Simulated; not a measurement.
# Se4Cm2, r2SCAN: a self-consistent calculation at fixed positions

Program: an electronic-structure code (development build), plane waves with its own PAW datasets. The cell matches entry 9008340 of the Crystallography Open Database, at 1.019 times its volume per atom.

## Input

Lengths are in Å, energies in eV and positions fractional. Keys for the starting density, mixing and convergence are left out.

```yaml
crystal:
  lattice:
    - [4.12189, 0.0, 0.0]
    - [0.0, 4.12189, 0.0]
    - [0.0, 0.0, 8.4219]
  atoms:
    - { symbol: Se, position: [0.0, 0.0, 0.0] }
    - { symbol: Se, position: [0.5, 0.5, 0.0] }
    - { symbol: Se, position: [0.5, 0.0, 0.63] }
    - { symbol: Se, position: [0.0, 0.5, 0.37] }
    - { symbol: Cm, position: [0.5, 0.0, 0.27] }
    - { symbol: Cm, position: [0.0, 0.5, 0.73] }
kpoints:
  mp_grid: { grid: [5, 5, 2], shift: [0.5, 0.5, 0.5] }
magnetization:
  spin_polarized: false
scf:
  occupations: { method: fermi_dirac }
  lower_state_search: standard
hamiltonian:
  pseudopotentials: { kind: paw }
  xc: r2scan
basis:
  ecutwfc: 500
```

## Result

- Free energy: -54310.0871 eV per cell, -9051.6812 eV per atom (its zero depends on the PAW datasets)
- Energy extrapolated to zero smearing: -54309.9074 eV per cell
- Valence electrons: 100
- k-points at the start of the run: 25 (the crystal's symmetry wasn't imposed)
- Spin: not polarised

Electrons near each atom are the smooth valence density's integral over a sphere (radii in Å: Se 1.40, Cm 1.40). The spheres may overlap, only waves up to 11 Å⁻¹ are summed, and the values aren't ionic charges.

| Atom | Electrons |
|---|---|
| Se 1 | 14.96 |
| Se 2 | 14.96 |
| Se 3 | 15.11 |
| Se 4 | 15.11 |
| Cm 5 | 15.41 |
| Cm 6 | 15.41 |

Long-wave Fourier components of the smooth valence density, as its integral over the cell times exp(-iG·r), in electrons:

| h k l | d, Å | Re | Im |
|---|---|---|---|
| 0 0 1 | 8.422 | 5.36 | 0.00 |
| 0 0 2 | 4.211 | -0.26 | 0.00 |
| 0 1 1 | 3.702 | 0.00 | -4.89 |
| 0 1 -1 | 3.702 | 0.00 | 4.89 |
| 1 0 1 | 3.702 | 0.00 | 4.90 |
| 1 0 -1 | 3.702 | 0.00 | -4.90 |
| 0 1 2 | 2.946 | 0.00 | -17.0 |
| 0 1 -2 | 2.946 | 0.00 | 17.0 |
| 1 0 2 | 2.946 | 0.00 | 16.9 |
| 1 0 -2 | 2.946 | 0.00 | -16.9 |
| 1 1 0 | 2.915 | -18.7 | 0.00 |
| 1 -1 0 | 2.915 | -18.7 | 0.00 |
| 0 0 3 | 2.807 | 43.2 | 0.00 |
| 1 1 1 | 2.754 | 36.8 | 0.00 |

This state isn't known to be the ground state.
